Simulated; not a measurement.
# Ti2S4Li2, PBE +U: a self-consistent calculation at fixed positions

Program: an electronic-structure code (development build), plane waves with its own PAW datasets. The cell matches entry 1529788 of the Crystallography Open Database, at 0.997 times its volume per atom.

## Input

Lengths are in Å, energies in eV and positions fractional. Keys for the starting density, mixing and convergence are left out.

```yaml
crystal:
  lattice:
    - [3.45491716, 0.0, 6.18059609]
    - [-1.72745858, 2.99204416, 0.0]
    - [3.45491716, 0.0, -6.18059609]
  atoms:
    - { symbol: Ti, position: [0.0, 0.0, 0.0] }
    - { symbol: Ti, position: [0.5, 0.0, 0.5] }
    - { symbol: S, position: [0.285665, 0.66667, 0.047665] }
    - { symbol: S, position: [0.785665, 0.66667, 0.547665] }
    - { symbol: S, position: [0.214335, 0.33333, 0.452335] }
    - { symbol: S, position: [0.714335, 0.33333, 0.952335] }
    - { symbol: Li, position: [0.25, 0.0, 0.75] }
    - { symbol: Li, position: [0.75, 0.0, 0.25] }
kpoints:
  mp_grid: { grid: [4, 6, 4], shift: [0.5, 0.0, 0.5] }
magnetization:
  spin_polarized: true
scf:
  occupations: { method: fermi_dirac }
hamiltonian:
  pseudopotentials: { kind: paw }
  xc: pbe
  hubbard:
    projectors: all-electron-ortho-atomic
    sites: [{ species: Ti, l: d, u: 7.4, j: 0.8 }]
basis:
  ecutwfc: 420
```

## Result

- Free energy: -9019.2180 eV per cell, -1127.4022 eV per atom (its zero depends on the PAW datasets)
- Energy extrapolated to zero smearing: -9019.2179 eV per cell
- Valence electrons: 54
- k-points at the start of the run: 48 (the crystal's symmetry wasn't imposed)
- Spin: collinear
- Total spin moment of the cell: about -2.0 μB

Electrons near each atom are the smooth valence density's integral over a sphere (radii in Å: Ti 1.40, S 1.32, Li 1.40). The spheres may overlap, only waves up to 11 Å⁻¹ are summed, and the values aren't ionic charges. The spin moments are the program's own, from other spheres that don't overlap.

| Atom | Electrons | Spin moment, μB |
|---|---|---|
| Ti 1 | 10.89 | -0.84 |
| Ti 2 | 10.89 | -0.84 |
| S 3 | 5.54 | 0.02 |
| S 4 | 5.54 | 0.02 |
| S 5 | 5.54 | 0.02 |
| S 6 | 5.54 | 0.02 |
| Li 7 | 2.82 | 0.00 |
| Li 8 | 2.82 | 0.00 |

Long-wave Fourier components of the smooth valence density, as its integral over the cell times exp(-iG·r), in electrons:

| h k l | d, Å | Re | Im |
|---|---|---|---|
| 1 0 -1 | 6.181 | 17.0 | 0.00 |
| 0 1 -1 | 3.327 | 0.03 | 0.00 |
| 1 -1 0 | 3.327 | -0.03 | 0.00 |
| 2 0 -2 | 3.090 | 7.23 | 0.00 |
| 1 0 1 | 2.992 | 12.6 | 0.00 |
| 1 -1 1 | 2.992 | 12.7 | 0.00 |
| 0 1 0 | 2.992 | 12.7 | 0.00 |
| 0 0 2 | 2.693 | 16.8 | 0.00 |
| 0 1 -2 | 2.693 | 1.80 | 0.00 |
| 2 0 0 | 2.693 | 1.74 | 0.00 |
| 2 -1 0 | 2.693 | 16.9 | 0.00 |
| 1 1 -1 | 2.693 | 16.9 | 0.00 |
| 1 -1 -1 | 2.693 | 1.80 | 0.00 |
| 1 1 -2 | 2.647 | 0.14 | 0.00 |

This state isn't known to be the ground state.
